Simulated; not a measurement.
# MgPr, r2SCAN with spin-orbit coupling: a self-consistent calculation at fixed positions

Program: an electronic-structure code (development build), plane waves with its own PAW datasets. The cell is a known structure type with other elements put in, at an estimated volume. It was generated, and needn't be a real material.

## Input

Lengths are in Å, energies in eV and positions fractional. Keys for the starting density, mixing and convergence are left out.

```yaml
crystal:
  lattice:
    - [3.919997, 0.0, 0.0]
    - [0.0, 3.919997, 0.0]
    - [0.0, 0.0, 3.919997]
  atoms:
    - { symbol: Mg, position: [0.5, 0.5, 0.5] }
    - { symbol: Pr, position: [0.0, 0.0, 0.0], spin: 2, spin_axis: [1.0, 0.0, 0.0] }
kpoints:
  mp_grid: { grid: [5, 5, 5], shift: [0.0, 0.0, 0.0] }
magnetization:
  noncollinear: true
  spin_orbit: true
scf:
  occupations: { method: fermi_dirac }
hamiltonian:
  pseudopotentials: { kind: paw_fr }
  xc: r2scan
basis:
  ecutwfc: 500
```

## Result

- Free energy: -8859.9709 eV per cell, -4429.9855 eV per atom (its zero depends on the PAW datasets)
- Energy extrapolated to zero smearing: -8859.9269 eV per cell
- Valence electrons: 23
- k-points at the start of the run: 125 (the crystal's symmetry wasn't imposed)
- Spin: spinor wavefunctions
- Total spin moment of the cell: about (2.9, 0.0, 0.0) μB

Electrons near each atom are the smooth valence density's integral over a sphere (radii in Å: Mg 1.40, Pr 1.40). The spheres may overlap, only waves up to 11 Å⁻¹ are summed, and the values aren't ionic charges. The spin moments are the program's own, under a smooth weight round each atom that overlaps its neighbours', so an atom can show some of a neighbour's spin and they needn't add up to the total.

| Atom | Electrons | Spin moment (x, y, z), μB |
|---|---|---|
| Mg 1 | 8.92 | 0.02, 0.00, 0.00 |
| Pr 2 | 10.42 | 2.18, 0.00, 0.00 |

Long-wave Fourier components of the smooth valence density, as its integral over the cell times exp(-iG·r), in electrons:

| h k l | d, Å | Re | Im |
|---|---|---|---|
| 0 0 1 | 3.920 | -0.32 | 0.00 |
| 0 1 0 | 3.920 | -0.32 | 0.00 |
| 1 0 0 | 3.920 | -0.31 | 0.00 |
| 0 1 1 | 2.772 | 11.8 | 0.00 |
| 0 1 -1 | 2.772 | 11.8 | 0.00 |
| 1 0 1 | 2.772 | 11.8 | 0.00 |
| 1 0 -1 | 2.772 | 11.8 | 0.00 |
| 1 1 0 | 2.772 | 11.8 | 0.00 |
| 1 -1 0 | 2.772 | 11.8 | 0.00 |
| 1 1 1 | 2.263 | -2.61 | 0.00 |
| 1 1 -1 | 2.263 | -2.61 | 0.00 |
| 1 -1 1 | 2.263 | -2.61 | 0.00 |
| 1 -1 -1 | 2.263 | -2.61 | 0.00 |
| 0 0 2 | 1.960 | 8.10 | 0.00 |

A later search on this cell and these settings reached a state 2.3 meV per atom lower, so the state above isn't the ground state. An open f shell has many self-consistent states, and a run often ends in a higher one.
